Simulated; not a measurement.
# GeEu8O6, RPBE: a self-consistent calculation at fixed positions

Program: an electronic-structure code (development build), plane waves with its own PAW datasets. The cell is a known structure type with other elements put in, at an estimated volume. It was generated, and needn't be a real material.

## Input

Lengths are in Å, energies in eV and positions fractional. Keys for the starting density, mixing and convergence are left out.

```yaml
crystal:
  lattice:
    - [3.465334, 6.00213, 0.0]
    - [-3.465334, 6.00213, 0.0]
    - [0.0, -4.00142, 6.455008]
  atoms:
    - { symbol: Ge, position: [0.0, 0.0, 0.0] }
    - { symbol: Eu, position: [0.44, 0.11, 0.33] }
    - { symbol: Eu, position: [0.78, 0.44, 0.33] }
    - { symbol: Eu, position: [0.11, 0.78, 0.33] }
    - { symbol: Eu, position: [0.56, 0.89, 0.67] }
    - { symbol: Eu, position: [0.22, 0.56, 0.67] }
    - { symbol: Eu, position: [0.89, 0.22, 0.67] }
    - { symbol: Eu, position: [0.33, 0.33, 0.99] }
    - { symbol: Eu, position: [0.67, 0.67, 0.01] }
    - { symbol: O, position: [0.393, 0.773, 0.249] }
    - { symbol: O, position: [0.083, 0.393, 0.249] }
    - { symbol: O, position: [0.773, 0.083, 0.249] }
    - { symbol: O, position: [0.607, 0.227, 0.751] }
    - { symbol: O, position: [0.917, 0.607, 0.751] }
    - { symbol: O, position: [0.227, 0.917, 0.751] }
kpoints:
  mp_grid: { grid: [3, 3, 3], shift: [0.0, 0.0, 0.0] }
magnetization:
  spin_polarized: false
scf:
  occupations: { method: fermi_dirac }
  lower_state_search: "off"
hamiltonian:
  pseudopotentials: { kind: paw }
  xc: rpbe
basis:
  ecutwfc: 420
```

## Result

- Free energy: -77889.1151 eV per cell, -5192.6077 eV per atom (its zero depends on the PAW datasets)
- Energy extrapolated to zero smearing: -77886.4482 eV per cell
- Valence electrons: 186
- k-points at the start of the run: 6
- Spin: not polarised

Electrons near each atom are the smooth valence density's integral over a sphere (radii in Å: Ge 1.40, Eu 1.40, O 0.95). The spheres may overlap, only waves up to 11 Å⁻¹ are summed, and the values aren't ionic charges.

| Atom | Electrons |
|---|---|
| Ge 1 | 12.65 |
| Eu 2 | 15.01 |
| Eu 3 | 15.01 |
| Eu 4 | 15.01 |
| Eu 5 | 15.01 |
| Eu 6 | 15.01 |
| Eu 7 | 15.01 |
| Eu 8 | 14.92 |
| Eu 9 | 14.92 |
| O 10 | 5.62 |
| O 11 | 5.62 |
| O 12 | 5.62 |
| O 13 | 5.62 |
| O 14 | 5.62 |
| O 15 | 5.62 |

Long-wave Fourier components of the smooth valence density, as its integral over the cell times exp(-iG·r), in electrons:

| h k l | d, Å | Re | Im |
|---|---|---|---|
| 0 0 1 | 6.455 | -0.33 | 0.00 |
| 1 1 -1 | 5.733 | 2.15 | 0.00 |
| 0 1 0 | 5.733 | 2.15 | 0.00 |
| 1 0 0 | 5.733 | 2.15 | 0.00 |
| 1 1 0 | 5.101 | -0.80 | 0.00 |
| 0 1 -1 | 5.101 | -0.80 | 0.00 |
| 1 0 -1 | 5.101 | -0.80 | 0.00 |
| 0 1 1 | 3.768 | -0.95 | 0.00 |
| 1 0 1 | 3.768 | -0.95 | 0.00 |
| 1 1 -2 | 3.768 | -0.95 | 0.00 |
| 1 2 -1 | 3.465 | -14.5 | 0.00 |
| 2 1 -1 | 3.465 | -14.5 | 0.00 |
| 1 -1 0 | 3.465 | -14.5 | 0.00 |
| 0 1 -2 | 3.254 | -4.87 | 0.00 |

This state isn't known to be the ground state.
